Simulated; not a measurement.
# RhClO4, PBE: a self-consistent calculation at fixed positions

Program: an electronic-structure code (development build), plane waves with its own PAW datasets. The cell is a known structure type with other elements put in, then strained and with its atoms displaced. It was generated, and needn't be a real material.

## Input

Lengths are in Å, energies in eV and positions fractional. Keys for the starting density, mixing and convergence are left out.

```yaml
crystal:
  lattice:
    - [-0.064107, 3.40314, 3.439039]
    - [3.437846, -0.040298, 3.41523]
    - [3.402156, 3.343642, -0.004609]
  atoms:
    - { symbol: Rh, position: [0.488517, 0.496674, 0.512849] }
    - { symbol: Cl, position: [0.975613, 0.002736, 0.009324] }
    - { symbol: O, position: [0.113548, 0.130565, 0.121306] }
    - { symbol: O, position: [0.615905, 0.089072, 0.159651] }
    - { symbol: O, position: [0.127762, 0.124075, 0.637564] }
    - { symbol: O, position: [0.150807, 0.638273, 0.089778] }
kpoints:
  mp_grid: { grid: [5, 5, 5], shift: [0.0, 0.0, 0.5] }
magnetization:
  spin_polarized: false
scf:
  occupations: { method: fermi_dirac }
  lower_state_search: "off"
hamiltonian:
  pseudopotentials: { kind: paw }
  xc: pbe
basis:
  ecutwfc: 420
```

## Result

- Free energy: -9736.8540 eV per cell, -1622.8090 eV per atom (its zero depends on the PAW datasets)
- Energy extrapolated to zero smearing: -9736.6526 eV per cell
- Valence electrons: 48
- k-points at the start of the run: 63
- Spin: not polarised

Electrons near each atom are the smooth valence density's integral over a sphere (radii in Å: Rh 1.40, Cl 1.28, O 0.95). The spheres may overlap, only waves up to 11 Å⁻¹ are summed, and the values aren't ionic charges.

| Atom | Electrons |
|---|---|
| Rh 1 | 15.55 |
| Cl 2 | 10.49 |
| O 3 | 5.88 |
| O 4 | 5.90 |
| O 5 | 5.90 |
| O 6 | 5.89 |

Long-wave Fourier components of the smooth valence density, as its integral over the cell times exp(-iG·r), in electrons:

| h k l | d, Å | Re | Im |
|---|---|---|---|
| 1 0 0 | 4.011 | -2.02 | -8.06 |
| 0 1 0 | 3.974 | -0.56 | -6.42 |
| 0 0 1 | 3.919 | -1.22 | -5.79 |
| 1 1 1 | 3.913 | -1.12 | 6.85 |
| 0 1 1 | 3.451 | 15.2 | -0.98 |
| 1 1 0 | 3.429 | 15.3 | 1.19 |
| 1 0 1 | 3.392 | 17.2 | 0.11 |
| 1 -1 0 | 2.455 | 10.9 | 2.12 |
| 1 0 -1 | 2.442 | 10.6 | -0.66 |
| 1 2 1 | 2.423 | 10.6 | 1.47 |
| 2 1 1 | 2.418 | 10.6 | -0.80 |
| 0 1 -1 | 2.405 | 10.5 | 3.14 |
| 1 1 2 | 2.385 | 10.5 | -0.08 |
| 1 -1 -1 | 2.099 | -10.9 | -4.56 |

This state isn't known to be the ground state.
